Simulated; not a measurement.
# Sr4Ni4H4, r2SCAN: a self-consistent calculation at fixed positions

Program: an electronic-structure code (development build), plane waves with its own PAW datasets. The cell is a known structure type with other elements put in, at an estimated volume. It was generated, and needn't be a real material.

## Input

Lengths are in Å, energies in eV and positions fractional. Keys for the starting density, mixing and convergence are left out.

```yaml
crystal:
  lattice:
    - [5.34649, 0.0, 0.0]
    - [0.0, 3.896996, 0.0]
    - [0.0, 0.0, 10.642939]
  atoms:
    - { symbol: Sr, position: [0.1194, 0.25, 0.35634] }
    - { symbol: Sr, position: [0.3806, 0.75, 0.85634] }
    - { symbol: Sr, position: [0.6194, 0.25, 0.14366] }
    - { symbol: Sr, position: [0.8806, 0.75, 0.64366] }
    - { symbol: Ni, position: [0.1006, 0.25, 0.04415] }
    - { symbol: Ni, position: [0.3994, 0.75, 0.54415] }
    - { symbol: Ni, position: [0.6006, 0.25, 0.45585] }
    - { symbol: Ni, position: [0.8994, 0.75, 0.95585] }
    - { symbol: H, position: [0.3646, 0.25, 0.62877] }
    - { symbol: H, position: [0.1354, 0.75, 0.12877] }
    - { symbol: H, position: [0.8646, 0.25, 0.87123] }
    - { symbol: H, position: [0.6354, 0.75, 0.37123] }
kpoints:
  mp_grid: { grid: [4, 5, 2], shift: [0.5, 0.5, 0.0] }
magnetization:
  spin_polarized: false
scf:
  occupations: { method: fermi_dirac, width: 0.1103 }
  lower_state_search: "off"
hamiltonian:
  pseudopotentials: { kind: paw }
  xc: r2scan
basis:
  ecutwfc: 500
```

## Result

- Free energy: -37662.6642 eV per cell, -3138.5554 eV per atom (its zero depends on the PAW datasets)
- Energy extrapolated to zero smearing: -37662.5370 eV per cell
- Valence electrons: 116
- k-points at the start of the run: 12
- Spin: not polarised

Electrons near each atom are the smooth valence density's integral over a sphere (radii in Å: Sr 1.40, Ni 1.38, H 0.66). The spheres may overlap, only waves up to 11 Å⁻¹ are summed, and the values aren't ionic charges.

| Atom | Electrons |
|---|---|
| Sr 1 | 8.10 |
| Sr 2 | 8.10 |
| Sr 3 | 8.10 |
| Sr 4 | 8.10 |
| Ni 5 | 17.54 |
| Ni 6 | 17.54 |
| Ni 7 | 17.54 |
| Ni 8 | 17.54 |
| H 9 | 0.53 |
| H 10 | 0.53 |
| H 11 | 0.53 |
| H 12 | 0.53 |

Long-wave Fourier components of the smooth valence density, as its integral over the cell times exp(-iG·r), in electrons:

| h k l | d, Å | Re | Im |
|---|---|---|---|
| 0 0 2 | 5.322 | 49.0 | 0.00 |
| 1 0 1 | 4.777 | 38.7 | 0.00 |
| 1 0 -1 | 4.777 | 38.7 | 0.00 |
| 1 0 2 | 3.772 | -5.76 | 0.00 |
| 1 0 -2 | 3.772 | 5.76 | 0.00 |
| 0 1 1 | 3.659 | -32.0 | 0.00 |
| 0 1 -1 | 3.659 | 32.0 | 0.00 |
| 1 1 1 | 3.020 | -22.0 | 0.00 |
| 1 1 -1 | 3.020 | -22.0 | 0.00 |
| 1 -1 1 | 3.020 | 22.0 | 0.00 |
| 1 -1 -1 | 3.020 | 22.0 | 0.00 |
| 1 0 3 | 2.956 | 39.8 | 0.00 |
| 1 0 -3 | 2.956 | 39.8 | 0.00 |
| 1 1 2 | 2.710 | -8.83 | 0.00 |

This state isn't known to be the ground state.
